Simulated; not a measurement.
# Ag2Cd4As2Se8, a composed functional: a self-consistent calculation at fixed positions

Program: an electronic-structure code (development build), plane waves with its own PAW datasets. The cell is a slab in vacuum. It was generated, and needn't be a real material.

## Input

Lengths are in Å, energies in eV and positions fractional. Keys for the starting density, mixing and convergence are left out.

```yaml
crystal:
  lattice:
    - [6.683635, 0.0, 0.0]
    - [0.009659, 8.243689, 0.0]
    - [0.0, 0.0, 22.07810511]
  atoms:
    - { symbol: Ag, position: [0.510219, 0.994446, 0.4544945] }
    - { symbol: Ag, position: [0.034116, 0.507091, 0.54953242] }
    - { symbol: Cd, position: [0.500944, 0.254777, 0.61500319] }
    - { symbol: Cd, position: [0.026499, 0.272718, 0.40684883] }
    - { symbol: Cd, position: [0.52439, 0.723025, 0.60312499] }
    - { symbol: Cd, position: [0.999681, 0.77029, 0.403697] }
    - { symbol: As, position: [0.543886, 0.514147, 0.43477487] }
    - { symbol: As, position: [0.013138, 0.037409, 0.56103008] }
    - { symbol: Se, position: [0.386671, 0.262236, 0.40519459] }
    - { symbol: Se, position: [0.894621, 0.257729, 0.59017978] }
    - { symbol: Se, position: [0.416661, 0.719552, 0.38499681] }
    - { symbol: Se, position: [0.882803, 0.786968, 0.61320871] }
    - { symbol: Se, position: [0.347138, 0.006892, 0.54441634] }
    - { symbol: Se, position: [0.855714, 0.494381, 0.4410613] }
    - { symbol: Se, position: [0.415106, 0.499465, 0.54811357] }
    - { symbol: Se, position: [0.904777, 0.984615, 0.44577305] }
kpoints:
  mp_grid: { grid: [3, 3, 1], shift: [0.0, 0.0, 0.0] }
magnetization:
  spin_polarized: false
scf:
  occupations: { method: fermi_dirac }
  lower_state_search: "off"
hamiltonian:
  pseudopotentials: { kind: paw }
  xc: { exchange: r2scan, correlation: pbe }
efield:
  axis: 3
  dipole_correction: true
  amplitude: -0.117
basis:
  ecutwfc: 500
```

## Result

- Free energy: -101822.7726 eV per cell, -6363.9233 eV per atom (its zero depends on the PAW datasets)
- Energy extrapolated to zero smearing: -101822.7290 eV per cell
- Valence electrons: 276
- k-points at the start of the run: 5
- Spin: not polarised

Electrons near each atom are the smooth valence density's integral over a sphere (radii in Å: Ag 1.40, Cd 1.40, As 1.40, Se 1.40). The spheres may overlap, only waves up to 11 Å⁻¹ are summed, and the values aren't ionic charges.

| Atom | Electrons |
|---|---|
| Ag 1 | 18.20 |
| Ag 2 | 18.09 |
| Cd 3 | 18.64 |
| Cd 4 | 18.92 |
| Cd 5 | 18.81 |
| Cd 6 | 19.03 |
| As 7 | 14.58 |
| As 8 | 14.44 |
| Se 9 | 15.20 |
| Se 10 | 15.46 |
| Se 11 | 15.20 |
| Se 12 | 15.06 |
| Se 13 | 15.38 |
| Se 14 | 15.63 |
| Se 15 | 15.26 |
| Se 16 | 15.54 |

Long-wave Fourier components of the smooth valence density, as its integral over the cell times exp(-iG·r), in electrons:

| h k l | d, Å | Re | Im |
|---|---|---|---|
| 0 0 1 | 22.078 | -237 | 0.55 |
| 0 0 2 | 11.039 | 138 | 1.35 |
| 0 1 0 | 8.244 | -5.62 | -1.14 |
| 0 1 1 | 7.723 | 7.50 | 5.10 |
| 0 1 -1 | 7.723 | 0.56 | 0.31 |
| 0 0 3 | 7.359 | -19.4 | -5.78 |
| 1 0 0 | 6.684 | -1.30 | 2.14 |
| 0 1 2 | 6.605 | -4.64 | -8.71 |
| 0 1 -2 | 6.605 | 4.78 | -3.23 |
| 1 0 1 | 6.397 | -10.1 | -8.92 |
| 1 0 -1 | 6.397 | 8.27 | 6.58 |
| 1 0 2 | 5.717 | 15.1 | 9.81 |
| 1 0 -2 | 5.717 | -4.26 | -12.5 |
| 0 0 4 | 5.519 | -76.2 | 10.1 |

This state isn't known to be the ground state.
